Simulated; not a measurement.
# O5Ba2YRu, a composed functional: a self-consistent calculation at fixed positions

Program: an electronic-structure code (development build), plane waves with its own PAW datasets. The cell is a crystal's, with a point defect. It was generated, and needn't be a real material.

## Input

Lengths are in Å, energies in eV and positions fractional. Keys for the starting density, mixing and convergence are left out.

```yaml
crystal:
  lattice:
    - [-0.036864, 4.03521, 4.072679]
    - [4.001132, -0.030416, 4.066231]
    - [4.022051, 4.049681, -0.051335]
  atoms:
    - { symbol: O, position: [0.728952, 0.273757, 0.259262] }
    - { symbol: O, position: [0.26749, 0.730507, 0.271791] }
    - { symbol: O, position: [0.264256, 0.734987, 0.726842] }
    - { symbol: O, position: [0.262372, 0.271029, 0.733385] }
    - { symbol: O, position: [0.739403, 0.733618, 0.276483] }
    - { symbol: Ba, position: [0.266308, 0.248528, 0.24914] }
    - { symbol: Ba, position: [0.742815, 0.751041, 0.748483] }
    - { symbol: "Y", position: [0.001036, 0.996663, 0.004503] }
    - { symbol: Ru, position: [0.490791, 0.497028, 0.51149] }
kpoints:
  mp_grid: { grid: [4, 4, 4], shift: [0.5, 0.0, 0.0] }
magnetization:
  spin_polarized: false
scf:
  occupations: { method: cold, width: 0.157 }
  lower_state_search: "off"
hamiltonian:
  pseudopotentials: { kind: paw }
  xc: { exchange: r2scan, correlation: pbe }
total_charge: 1
basis:
  ecutwfc: 500
```

## Result

- Free energy: -24541.0427 eV per cell, -2726.7825 eV per atom (its zero depends on the PAW datasets)
- Energy extrapolated to zero smearing: -24541.0455 eV per cell
- Valence electrons: 76
- k-points at the start of the run: 32
- Spin: not polarised

Electrons near each atom are the smooth valence density's integral over a sphere (radii in Å: O 0.95, Ba 1.40, Y 1.40, Ru 1.40). The spheres may overlap, only waves up to 11 Å⁻¹ are summed, and the values aren't ionic charges.

| Atom | Electrons |
|---|---|
| O 1 | 5.76 |
| O 2 | 5.75 |
| O 3 | 5.80 |
| O 4 | 5.78 |
| O 5 | 5.74 |
| Ba 6 | 7.36 |
| Ba 7 | 7.36 |
| Y 8 | 9.23 |
| Ru 9 | 16.17 |

Long-wave Fourier components of the smooth valence density, as its integral over the cell times exp(-iG·r), in electrons:

| h k l | d, Å | Re | Im |
|---|---|---|---|
| 0 0 1 | 4.722 | -8.19 | -4.96 |
| 1 0 0 | 4.700 | -8.30 | -6.27 |
| 0 1 0 | 4.690 | -8.02 | 5.56 |
| 1 1 1 | 4.643 | -6.48 | -5.73 |
| 1 1 0 | 4.095 | 13.3 | 1.48 |
| 1 0 1 | 4.057 | 24.0 | 1.29 |
| 0 1 1 | 4.030 | 13.4 | -1.48 |
| 0 1 -1 | 2.898 | 16.6 | -0.79 |
| 1 0 -1 | 2.893 | 7.39 | 1.13 |
| 2 1 1 | 2.866 | 16.1 | 2.16 |
| 1 -1 0 | 2.865 | 16.3 | 0.65 |
| 1 1 2 | 2.853 | 16.2 | -1.26 |
| 1 2 1 | 2.852 | 7.22 | 0.60 |
| 1 1 -1 | 2.480 | -2.73 | 2.93 |

This state isn't known to be the ground state.
